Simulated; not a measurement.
# FeSnRu2, HSE06: a self-consistent calculation at fixed positions

Program: an electronic-structure code (development build), plane waves with its own PAW datasets. The cell matches entry 1523355 of the Crystallography Open Database, at 0.999 times its volume per atom.

## Input

Lengths are in Å, energies in eV and positions fractional. Keys for the starting density, mixing and convergence are left out.

```yaml
crystal:
  lattice:
    - [0.0, 3.099841, 3.099841]
    - [3.099841, 0.0, 3.099841]
    - [3.099841, 3.099841, 0.0]
  atoms:
    - { symbol: Fe, position: [0.0, 0.0, 0.0], spin: 4.0 }
    - { symbol: Sn, position: [0.5, 0.5, 0.5], spin: 0.0 }
    - { symbol: Ru, position: [0.25, 0.25, 0.25], spin: 2.0 }
    - { symbol: Ru, position: [0.75, 0.75, 0.75], spin: 2.0 }
kpoints:
  mp_grid: { grid: [3, 3, 3], shift: [0, 0, 0] }
magnetization:
  spin_polarized: true
scf:
  occupations: { method: fermi_dirac }
hamiltonian:
  pseudopotentials: { kind: paw }
  xc: hse06
basis:
  ecutwfc: 420
```

## Result

The hybrid ran on the mesh above. Its free energy and density were then corrected to a 5×5×5 mesh, by adding the change that a PBE run showed between the two meshes.

- Free energy: -22269.2858 eV per cell, -5567.3215 eV per atom (its zero depends on the PAW datasets)
- Valence electrons: 62
- k-points at the start of the run: 4
- Spin: collinear
- Total spin moment of the cell: about 4.2 μB

Electrons near each atom are the smooth valence density's integral over a sphere (radii in Å: Fe 1.40, Sn 1.40, Ru 1.40). The spheres may overlap, only waves up to 11 Å⁻¹ are summed, and the values aren't ionic charges. The spin moments are the program's own, from other spheres that don't overlap.

| Atom | Electrons | Spin moment, μB |
|---|---|---|
| Fe 1 | 15.48 | 3.56 |
| Sn 2 | 12.65 | -0.04 |
| Ru 3 | 15.29 | 0.49 |
| Ru 4 | 15.29 | 0.49 |

Long-wave Fourier components of the smooth valence density, as its integral over the cell times exp(-iG·r), in electrons:

| h k l | d, Å | Re | Im |
|---|---|---|---|
| 0 1 0 | 3.579 | 3.03 | 0.00 |
| 1 0 0 | 3.579 | 3.03 | 0.00 |
| 1 1 1 | 3.579 | 3.03 | 0.00 |
| 0 0 1 | 3.579 | 3.03 | 0.00 |
| 0 1 1 | 3.100 | -0.07 | 0.00 |
| 1 0 1 | 3.100 | -0.07 | 0.00 |
| 1 1 0 | 3.100 | -0.07 | 0.00 |
| 1 2 1 | 2.192 | 28.2 | 0.00 |
| 2 1 1 | 2.192 | 28.2 | 0.00 |
| 0 1 -1 | 2.192 | 28.2 | 0.00 |
| 1 0 -1 | 2.192 | 28.2 | 0.00 |
| 1 1 2 | 2.192 | 28.2 | 0.00 |
| 1 -1 0 | 2.192 | 28.2 | 0.00 |
| 0 2 1 | 1.869 | 3.04 | 0.00 |

This state isn't known to be the ground state.
